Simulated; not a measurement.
# O8Na4As4, PBE: a self-consistent calculation at fixed positions

Program: an electronic-structure code (development build), plane waves with its own PAW datasets. The cell is a known structure type with other elements put in, then strained and with its atoms displaced. It was generated, and needn't be a real material.

## Input

Lengths are in Å, energies in eV and positions fractional. Keys for the starting density, mixing and convergence are left out.

```yaml
crystal:
  lattice:
    - [6.647105, 0.001991, 0.008312]
    - [0.002083, 6.931887, -0.005964]
    - [0.006267, -0.004299, 4.995689]
  atoms:
    - { symbol: O, position: [0.297744, 0.040293, 0.230997] }
    - { symbol: O, position: [0.72549, 0.949045, 0.778973] }
    - { symbol: O, position: [0.289977, 0.436896, 0.773716] }
    - { symbol: O, position: [0.735603, 0.585647, 0.232608] }
    - { symbol: Na, position: [0.366695, 0.409312, 0.248242] }
    - { symbol: Na, position: [0.638871, 0.561704, 0.763852] }
    - { symbol: Na, position: [0.372704, 0.079349, 0.744521] }
    - { symbol: Na, position: [0.620185, 0.865494, 0.236977] }
    - { symbol: O, position: [0.258749, 0.7564, 0.971481] }
    - { symbol: O, position: [0.743356, 0.243211, 0.489467] }
    - { symbol: O, position: [0.722354, 0.23651, 0.969064] }
    - { symbol: O, position: [0.25866, 0.72614, 0.496922] }
    - { symbol: As, position: [0.142194, 0.869313, 0.270226] }
    - { symbol: As, position: [0.884264, 0.102392, 0.780539] }
    - { symbol: As, position: [0.13797, 0.619658, 0.742908] }
    - { symbol: As, position: [0.886208, 0.367638, 0.182062] }
kpoints:
  mp_grid: { grid: [3, 3, 4], shift: [0.5, 0.0, 0.5] }
magnetization:
  spin_polarized: false
scf:
  occupations: { method: fermi_dirac, width: 0.0663 }
  lower_state_search: "off"
hamiltonian:
  pseudopotentials: { kind: paw }
  xc: pbe
basis:
  ecutwfc: 420
```

## Result

- Free energy: -29908.2763 eV per cell, -1869.2673 eV per atom (its zero depends on the PAW datasets)
- Energy extrapolated to zero smearing: -29908.2763 eV per cell
- Valence electrons: 144
- k-points at the start of the run: 18
- Spin: not polarised

Electrons near each atom are the smooth valence density's integral over a sphere (radii in Å: O 0.95, Na 1.40, As 1.40). The spheres may overlap, only waves up to 11 Å⁻¹ are summed, and the values aren't ionic charges.

| Atom | Electrons |
|---|---|
| O 1 | 5.89 |
| O 2 | 6.04 |
| O 3 | 5.85 |
| O 4 | 5.66 |
| Na 5 | 8.22 |
| Na 6 | 8.27 |
| Na 7 | 8.24 |
| Na 8 | 8.39 |
| O 9 | 5.90 |
| O 10 | 5.62 |
| O 11 | 5.90 |
| O 12 | 6.04 |
| As 13 | 16.15 |
| As 14 | 16.38 |
| As 15 | 16.65 |
| As 16 | 14.84 |

Long-wave Fourier components of the smooth valence density, as the integral over the cell of the density times exp(-iG·r), in electrons:

| h k l | d, Å | Re | Im |
|---|---|---|---|
| 0 1 0 | 6.932 | 0.04 | 2.94 |
| 1 0 0 | 6.647 | 8.56 | -2.64 |
| 0 0 1 | 4.996 | 9.50 | 2.49 |
| 1 1 0 | 4.799 | 26.1 | -0.03 |
| 1 -1 0 | 4.796 | -25.5 | 1.92 |
| 0 1 -1 | 4.056 | -4.50 | -5.69 |
| 0 1 1 | 4.050 | 2.31 | -4.76 |
| 1 0 1 | 3.998 | 0.87 | 8.04 |
| 1 0 -1 | 3.989 | 3.21 | 6.01 |
| 0 2 0 | 3.466 | 7.82 | 0.34 |
| 1 -1 1 | 3.465 | -21.1 | 3.23 |
| 1 1 1 | 3.462 | -25.9 | 0.17 |
| 1 1 -1 | 3.460 | 23.8 | -9.75 |
| 1 -1 -1 | 3.455 | 17.8 | 3.89 |

This state isn't known to be the ground state.
